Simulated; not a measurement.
# Cs3Au3Tl3, r2SCAN: a self-consistent calculation at fixed positions

Program: an electronic-structure code (development build), plane waves with its own PAW datasets. The cell is a known structure type with other elements put in, at an estimated volume. It was generated, and needn't be a real material.

## Input

Lengths are in Å, energies in eV and positions fractional. Keys for the starting density, mixing and convergence are left out.

```yaml
crystal:
  lattice:
    - [4.221559, 7.311952, 0.0]
    - [-4.221559, 7.311952, 0.0]
    - [0.0, 0.0, 4.107728]
  atoms:
    - { symbol: Cs, position: [0.585, 0.415, 0.5] }
    - { symbol: Cs, position: [0.415, 0.0, 0.5] }
    - { symbol: Cs, position: [0.0, 0.585, 0.5] }
    - { symbol: Au, position: [0.0, 0.0, 0.5] }
    - { symbol: Tl, position: [0.245, 0.755, 0.0] }
    - { symbol: Tl, position: [0.755, 0.0, 0.0] }
    - { symbol: Tl, position: [0.0, 0.245, 0.0] }
    - { symbol: Au, position: [0.3333, 0.3334, 0.0] }
    - { symbol: Au, position: [0.6667, 0.6666, 0.0] }
kpoints:
  mp_grid: { grid: [3, 3, 5], shift: [0.0, 0.0, 0.5] }
magnetization:
  spin_polarized: false
scf:
  occupations: { method: fermi_dirac }
  lower_state_search: "off"
hamiltonian:
  pseudopotentials: { kind: paw }
  xc: r2scan
basis:
  ecutwfc: 500
```

## Result

- Free energy: -90924.3740 eV per cell, -10102.7082 eV per atom (its zero depends on the PAW datasets)
- Energy extrapolated to zero smearing: -90924.3074 eV per cell
- Valence electrons: 123
- k-points at the start of the run: 12
- Spin: not polarised

Electrons near each atom are the smooth valence density's integral over a sphere (radii in Å: Cs 1.40, Au 1.40, Tl 1.40). The spheres may overlap, only waves up to 11 Å⁻¹ are summed, and the values aren't ionic charges.

| Atom | Electrons |
|---|---|
| Cs 1 | 6.75 |
| Cs 2 | 6.75 |
| Cs 3 | 6.75 |
| Au 4 | 17.92 |
| Tl 5 | 11.32 |
| Tl 6 | 11.32 |
| Tl 7 | 11.32 |
| Au 8 | 17.89 |
| Au 9 | 17.89 |

Long-wave Fourier components of the smooth valence density, as its integral over the cell times exp(-iG·r), in electrons:

| h k l | d, Å | Re | Im |
|---|---|---|---|
| 0 1 0 | 7.312 | 6.94 | 0.00 |
| 1 0 0 | 7.312 | 6.96 | 0.00 |
| 1 1 0 | 7.312 | 6.96 | 0.00 |
| 1 2 0 | 4.222 | 29.7 | 8.54 |
| 1 -1 0 | 4.222 | 29.7 | 8.54 |
| 2 1 0 | 4.222 | 29.7 | -8.54 |
| 0 0 1 | 4.108 | 27.4 | 0.00 |
| 0 2 0 | 3.656 | -0.12 | 0.00 |
| 2 0 0 | 3.656 | -0.15 | 0.00 |
| 2 2 0 | 3.656 | -0.15 | 0.00 |
| 0 1 1 | 3.581 | -15.5 | 0.00 |
| 0 1 -1 | 3.581 | -15.5 | 0.00 |
| 1 0 1 | 3.581 | -15.5 | 0.00 |
| 1 0 -1 | 3.581 | -15.5 | 0.00 |

This state isn't known to be the ground state.
